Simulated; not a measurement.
# Mn2In2N2, HSE06: a self-consistent calculation at fixed positions

Program: an electronic-structure code (development build), plane waves with its own PAW datasets. The cell is a known structure type with other elements put in, at an estimated volume. It was generated, and needn't be a real material.

## Input

Lengths are in Å, energies in eV and positions fractional. Keys for the starting density, mixing and convergence are left out.

```yaml
crystal:
  lattice:
    - [1.5627899, 2.70682867, 0.0]
    - [-1.5627899, 2.70682867, 0.0]
    - [0.0, 0.0, 10.22143466]
  atoms:
    - { symbol: Mn, position: [0.0, 0.0, 4.0e-05], spin: 4.5 }
    - { symbol: Mn, position: [0.0, 0.0, 0.50004], spin: 4.5 }
    - { symbol: In, position: [0.3333, 0.3334, 0.2466] }
    - { symbol: In, position: [0.6666, 0.6667, 0.7466] }
    - { symbol: "N", position: [0.6667, 0.6666, 0.098] }
    - { symbol: "N", position: [0.3334, 0.3333, 0.598] }
kpoints:
  mp_grid: { grid: [4, 4, 1], shift: [0, 0, 0] }
magnetization:
  spin_polarized: true
scf:
  occupations: { method: fermi_dirac }
hamiltonian:
  pseudopotentials: { kind: paw }
  xc: hse06
total_charge: 1
basis:
  ecutwfc: 420
```

## Result

The hybrid ran on the mesh above. Its free energy and density were then corrected to a 7×7×2 mesh, by adding the change that a PBE run showed between the two meshes.

- Free energy: -19779.0959 eV per cell, -3296.5160 eV per atom (its zero depends on the PAW datasets)
- Valence electrons: 65
- k-points at the start of the run: 7
- Spin: collinear
- Total spin moment of the cell: about 9.2 μB

Electrons near each atom are the smooth valence density's integral over a sphere (radii in Å: Mn 1.40, In 1.40, N 1.02). The spheres may overlap, only waves up to 11 Å⁻¹ are summed, and the values aren't ionic charges. The spin moments are the program's own, from other spheres that don't overlap.

| Atom | Electrons | Spin moment, μB |
|---|---|---|
| Mn 1 | 14.27 | 3.85 |
| Mn 2 | 14.27 | 3.85 |
| In 3 | 11.44 | 0.00 |
| In 4 | 11.44 | 0.00 |
| N 5 | 4.87 | -0.15 |
| N 6 | 4.87 | -0.15 |

Long-wave Fourier components of the smooth valence density, as its integral over the cell times exp(-iG·r), in electrons:

| h k l | d, Å | Re | Im |
|---|---|---|---|
| 0 0 2 | 5.111 | 7.83 | -9.24 |
| 1 0 0 | 2.707 | 9.30 | 0.00 |
| 0 1 0 | 2.707 | 9.30 | 0.00 |
| 1 1 0 | 2.707 | 9.30 | 0.00 |
| 1 0 1 | 2.617 | -8.48 | 4.10 |
| 1 0 -1 | 2.617 | 8.49 | 4.11 |
| 0 1 1 | 2.617 | -8.49 | 4.11 |
| 0 1 -1 | 2.617 | 8.48 | 4.10 |
| 1 1 1 | 2.617 | 8.49 | -4.11 |
| 1 1 -1 | 2.617 | -8.49 | -4.11 |
| 0 0 4 | 2.555 | 26.7 | -2.91 |
| 1 0 2 | 2.392 | 22.8 | 2.79 |
| 1 0 -2 | 2.392 | 22.8 | -2.79 |
| 0 1 2 | 2.392 | 22.8 | 2.79 |

This state isn't known to be the ground state.
